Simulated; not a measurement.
# CeAu2In, PBE0: a self-consistent calculation at fixed positions

Program: an electronic-structure code (development build), plane waves with its own PAW datasets. The cell matches entry 1510379 of the Crystallography Open Database, at 0.973 times its volume per atom.

## Input

Lengths are in Å, energies in eV and positions fractional. Keys for the starting density, mixing and convergence are left out.

```yaml
crystal:
  lattice:
    - [0.0, 3.512374, 3.512374]
    - [3.512374, 0.0, 3.512374]
    - [3.512374, 3.512374, 0.0]
  atoms:
    - { symbol: Ce, position: [0.0, 0.0, 0.0], spin: 1.0 }
    - { symbol: Au, position: [0.25, 0.25, 0.25], spin: 0.0 }
    - { symbol: Au, position: [0.75, 0.75, 0.75], spin: 0.0 }
    - { symbol: In, position: [0.5, 0.5, 0.5], spin: 0.0 }
kpoints:
  mp_grid: { grid: [5, 5, 5], shift: [0, 0, 0] }
magnetization:
  spin_polarized: true
scf:
  occupations: { method: fermi_dirac, width: 0.0576 }
hamiltonian:
  pseudopotentials: { kind: paw }
  xc: pbe0
basis:
  ecutwfc: 420
```

## Result

- Free energy: -38480.4189 eV per cell, -9620.1047 eV per atom (its zero depends on the PAW datasets)
- Energy extrapolated to zero smearing: -38480.4173 eV per cell
- Valence electrons: 63
- k-points at the start of the run: 10
- Spin: collinear
- Total spin moment of the cell: about 1.2 μB

Electrons near each atom are the smooth valence density's integral over a sphere (radii in Å: Ce 1.40, Au 1.40, In 1.40). The spheres may overlap, only waves up to 11 Å⁻¹ are summed, and the values aren't ionic charges. The spin moments are the program's own, from other spheres that don't overlap.

| Atom | Electrons | Spin moment, μB |
|---|---|---|
| Ce 1 | 9.35 | 1.00 |
| Au 2 | 17.93 | 0.02 |
| Au 3 | 17.93 | 0.02 |
| In 4 | 11.44 | 0.02 |

Long-wave Fourier components of the smooth valence density, as its integral over the cell times exp(-iG·r), in electrons:

| h k l | d, Å | Re | Im |
|---|---|---|---|
| 1 1 1 | 4.056 | -2.58 | 0.00 |
| 0 1 0 | 4.056 | -2.58 | 0.00 |
| 1 0 0 | 4.056 | -2.58 | 0.00 |
| 0 0 1 | 4.056 | -2.58 | 0.00 |
| 0 1 1 | 3.512 | -12.3 | 0.00 |
| 1 0 1 | 3.512 | -12.3 | 0.00 |
| 1 1 0 | 3.512 | -12.3 | 0.00 |
| 1 1 2 | 2.484 | 28.6 | 0.00 |
| 1 2 1 | 2.484 | 28.6 | 0.00 |
| 1 -1 0 | 2.484 | 28.6 | 0.00 |
| 2 1 1 | 2.484 | 28.6 | 0.00 |
| 0 1 -1 | 2.484 | 28.6 | 0.00 |
| 1 0 -1 | 2.484 | 28.6 | 0.00 |
| 0 1 2 | 2.118 | -3.22 | 0.00 |

This state isn't known to be the ground state. A hybrid can settle in a wrong state on a partly filled d or f shell, so these values are doubtful.
